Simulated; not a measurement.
# La2Al2O2C2, r2SCAN with spin-orbit coupling: a self-consistent calculation at fixed positions

Program: an electronic-structure code (development build), plane waves with its own PAW datasets. The cell is a known structure type with other elements put in, then strained and with its atoms displaced. It was generated, and needn't be a real material.

## Input

Lengths are in Å, energies in eV and positions fractional. Keys for the starting density, mixing and convergence are left out.

```yaml
crystal:
  lattice:
    - [1.733163, 3.004572, -0.003767]
    - [-1.749662, 3.014098, -0.003961]
    - [0.006096, -2.019964, 10.698363]
  atoms:
    - { symbol: La, position: [0.998648, 0.987037, 0.995225] }
    - { symbol: La, position: [0.510328, 0.493649, 0.503145] }
    - { symbol: Al, position: [0.769131, 0.733911, 0.223677] }
    - { symbol: Al, position: [0.268769, 0.272053, 0.791216] }
    - { symbol: O, position: [0.18688, 0.222407, 0.596019] }
    - { symbol: O, position: [0.792893, 0.799688, 0.403973] }
    - { symbol: C, position: [0.596629, 0.628404, 0.851468] }
    - { symbol: C, position: [0.410802, 0.371115, 0.144199] }
kpoints:
  mp_grid: { grid: [6, 6, 2], shift: [0.5, 0.0, 0.0] }
magnetization:
  noncollinear: true
  spin_orbit: true
scf:
  occupations: { method: fermi_dirac, width: 0.0708 }
hamiltonian:
  pseudopotentials: { kind: paw_fr }
  xc: r2scan
basis:
  ecutwfc: 500
```

## Result

- Free energy: -15227.7003 eV per cell, -1903.4625 eV per atom (its zero depends on the PAW datasets)
- Energy extrapolated to zero smearing: -15227.7001 eV per cell
- Valence electrons: 48
- k-points at the start of the run: 36
- Spin: spinor wavefunctions, with every site's spin moment under 0.01 μB

Electrons near each atom are the smooth valence density's integral over a sphere (radii in Å: La 1.40, Al 1.40, O 0.95, C 1.06). The spheres may overlap, only waves up to 11 Å⁻¹ are summed, and the values aren't ionic charges.

| Atom | Electrons |
|---|---|
| La 1 | 8.57 |
| La 2 | 8.67 |
| Al 3 | 2.49 |
| Al 4 | 2.54 |
| O 5 | 5.85 |
| O 6 | 5.86 |
| C 7 | 3.89 |
| C 8 | 3.80 |

Long-wave Fourier components of the smooth valence density, as its integral over the cell times exp(-iG·r), in electrons:

| h k l | d, Å | Re | Im |
|---|---|---|---|
| 0 0 1 | 10.696 | -3.84 | 0.49 |
| 0 0 2 | 5.348 | 14.4 | 0.36 |
| 0 0 3 | 3.565 | -4.31 | 0.73 |
| 0 1 0 | 3.008 | -1.51 | 0.04 |
| 1 1 -1 | 2.997 | -0.07 | 0.36 |
| 1 0 0 | 2.994 | -1.29 | 0.59 |
| 0 1 -1 | 2.970 | 1.18 | 0.91 |
| 1 0 -1 | 2.957 | -0.48 | -0.65 |
| 1 1 0 | 2.956 | 0.43 | 0.40 |
| 0 1 1 | 2.826 | 6.42 | 0.14 |
| 1 1 -2 | 2.820 | 5.15 | 0.35 |
| 1 0 1 | 2.815 | 5.88 | -0.08 |
| 0 1 -2 | 2.735 | 12.3 | -0.91 |
| 1 0 -2 | 2.724 | 11.6 | 0.31 |

This state isn't known to be the ground state.
